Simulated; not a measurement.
# MgInF5, a composed functional: a self-consistent calculation at fixed positions

Program: an electronic-structure code (development build), plane waves with its own PAW datasets. The cell is a known structure type with other elements put in, at an estimated volume. It was generated, and needn't be a real material.

## Input

Lengths are in Å, energies in eV and positions fractional. Keys for the starting density, mixing and convergence are left out.

```yaml
crystal:
  lattice:
    - [0.0, 0.0, 3.733085]
    - [3.828968, -3.225752, 1.866543]
    - [3.828968, 3.225752, -1.866543]
  atoms:
    - { symbol: Mg, position: [0.0, 0.0, 0.0] }
    - { symbol: In, position: [0.0, 0.5, 0.5] }
    - { symbol: F, position: [0.0, 0.74, 0.74] }
    - { symbol: F, position: [0.0, 0.26, 0.26] }
    - { symbol: F, position: [0.5, 0.5, 0.5] }
    - { symbol: F, position: [0.71, 0.79, 0.21] }
    - { symbol: F, position: [0.29, 0.21, 0.79] }
kpoints:
  mp_grid: { grid: [6, 4, 4], shift: [0.0, 0.5, 0.5] }
magnetization:
  spin_polarized: false
scf:
  occupations: { method: fermi_dirac }
  lower_state_search: "off"
hamiltonian:
  pseudopotentials: { kind: paw }
  xc: { exchange: r2scan, correlation: pbesol }
basis:
  ecutwfc: 500
```

## Result

- Free energy: -11610.3674 eV per cell, -1658.6239 eV per atom (its zero depends on the PAW datasets)
- Energy extrapolated to zero smearing: -11610.3674 eV per cell
- Valence electrons: 58
- k-points at the start of the run: 32
- Spin: not polarised

Electrons near each atom are the smooth valence density's integral over a sphere (radii in Å: Mg 1.40, In 1.40, F 0.96). The spheres may overlap, only waves up to 11 Å⁻¹ are summed, and the values aren't ionic charges.

| Atom | Electrons |
|---|---|
| Mg 1 | 8.98 |
| In 2 | 13.43 |
| F 3 | 6.88 |
| F 4 | 6.88 |
| F 5 | 6.96 |
| F 6 | 6.85 |
| F 7 | 6.85 |

Long-wave Fourier components of the smooth valence density, as its integral over the cell times exp(-iG·r), in electrons:

| h k l | d, Å | Re | Im |
|---|---|---|---|
| 0 0 1 | 4.934 | -5.88 | 0.00 |
| 0 1 0 | 4.934 | -5.88 | 0.00 |
| 0 1 1 | 3.829 | 22.6 | 0.00 |
| 1 0 -1 | 3.356 | -7.52 | 0.00 |
| 1 1 0 | 3.356 | -7.52 | 0.00 |
| 1 0 0 | 3.231 | 18.1 | 0.00 |
| 1 1 -1 | 3.231 | 18.1 | 0.00 |
| 0 1 -1 | 3.226 | 22.4 | 0.00 |
| 1 0 -2 | 2.469 | -4.29 | 0.00 |
| 1 1 1 | 2.469 | -4.29 | 0.00 |
| 1 2 0 | 2.469 | -4.29 | 0.00 |
| 1 -1 -1 | 2.469 | -4.29 | 0.00 |
| 0 0 2 | 2.467 | -0.58 | 0.00 |
| 0 2 0 | 2.467 | -0.58 | 0.00 |

This state isn't known to be the ground state.
